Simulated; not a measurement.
# I6Cs2Rh, r2SCAN with spin-orbit coupling: a self-consistent calculation at fixed positions

Program: an electronic-structure code (development build), plane waves with its own PAW datasets. The cell is a known structure type with other elements put in, then strained and with its atoms displaced. It was generated, and needn't be a real material.

## Input

Lengths are in Å, energies in eV and positions fractional. Keys for the starting density, mixing and convergence are left out.

```yaml
crystal:
  lattice:
    - [0.148318, 5.702177, 5.589285]
    - [5.666771, 0.045195, 5.692408]
    - [5.547132, 5.685662, 0.164833]
  atoms:
    - { symbol: I, position: [0.264755, 0.2301, 0.730541] }
    - { symbol: I, position: [0.78016, 0.745586, 0.251781] }
    - { symbol: I, position: [0.793792, 0.232267, 0.215084] }
    - { symbol: I, position: [0.224567, 0.764002, 0.774956] }
    - { symbol: I, position: [0.215746, 0.760688, 0.257094] }
    - { symbol: I, position: [0.782558, 0.237198, 0.694915] }
    - { symbol: Cs, position: [0.2798, 0.241295, 0.238726] }
    - { symbol: Cs, position: [0.748766, 0.740333, 0.753911] }
    - { symbol: Rh, position: [0.012242, 0.962601, 0.031256] }
kpoints:
  mp_grid: { grid: [3, 3, 3], shift: [0.0, 0.0, 0.0] }
magnetization:
  noncollinear: true
  spin_orbit: true
scf:
  occupations: { method: fermi_dirac }
hamiltonian:
  pseudopotentials: { kind: paw_fr }
  xc: r2scan
basis:
  ecutwfc: 500
```

## Result

- Free energy: -62858.2401 eV per cell, -6984.2489 eV per atom (its zero depends on the PAW datasets)
- Energy extrapolated to zero smearing: -62858.1531 eV per cell
- Valence electrons: 137
- k-points at the start of the run: 14
- Spin: spinor wavefunctions, with every site's spin moment under 0.01 μB

Electrons near each atom are the smooth valence density's integral over a sphere (radii in Å: I 1.40, Cs 1.40, Rh 1.40). The spheres may overlap, only waves up to 11 Å⁻¹ are summed, and the values aren't ionic charges.

| Atom | Electrons |
|---|---|
| I 1 | 15.07 |
| I 2 | 15.15 |
| I 3 | 15.13 |
| I 4 | 15.14 |
| I 5 | 15.19 |
| I 6 | 15.06 |
| Cs 7 | 6.69 |
| Cs 8 | 6.69 |
| Rh 9 | 16.45 |

Long-wave Fourier components of the smooth valence density, as its integral over the cell times exp(-iG·r), in electrons:

| h k l | d, Å | Re | Im |
|---|---|---|---|
| 1 1 1 | 6.590 | 21.2 | -0.92 |
| 0 1 0 | 6.520 | 21.4 | 3.59 |
| 1 0 0 | 6.356 | 27.8 | -1.57 |
| 0 0 1 | 6.332 | 13.3 | -3.62 |
| 1 0 1 | 5.671 | 30.3 | -10.9 |
| 1 1 0 | 5.553 | 30.3 | 3.60 |
| 0 1 1 | 5.528 | 30.2 | 6.45 |
| 1 2 1 | 4.016 | -2.64 | 5.58 |
| 2 1 1 | 3.989 | -1.96 | -4.64 |
| 1 1 2 | 3.968 | -1.11 | -9.59 |
| 1 -1 0 | 3.949 | -1.93 | -8.93 |
| 0 1 -1 | 3.946 | -3.75 | 8.27 |
| 1 0 -1 | 3.826 | -2.87 | 4.03 |
| 2 1 2 | 3.436 | 18.5 | -3.86 |

This state isn't known to be the ground state.
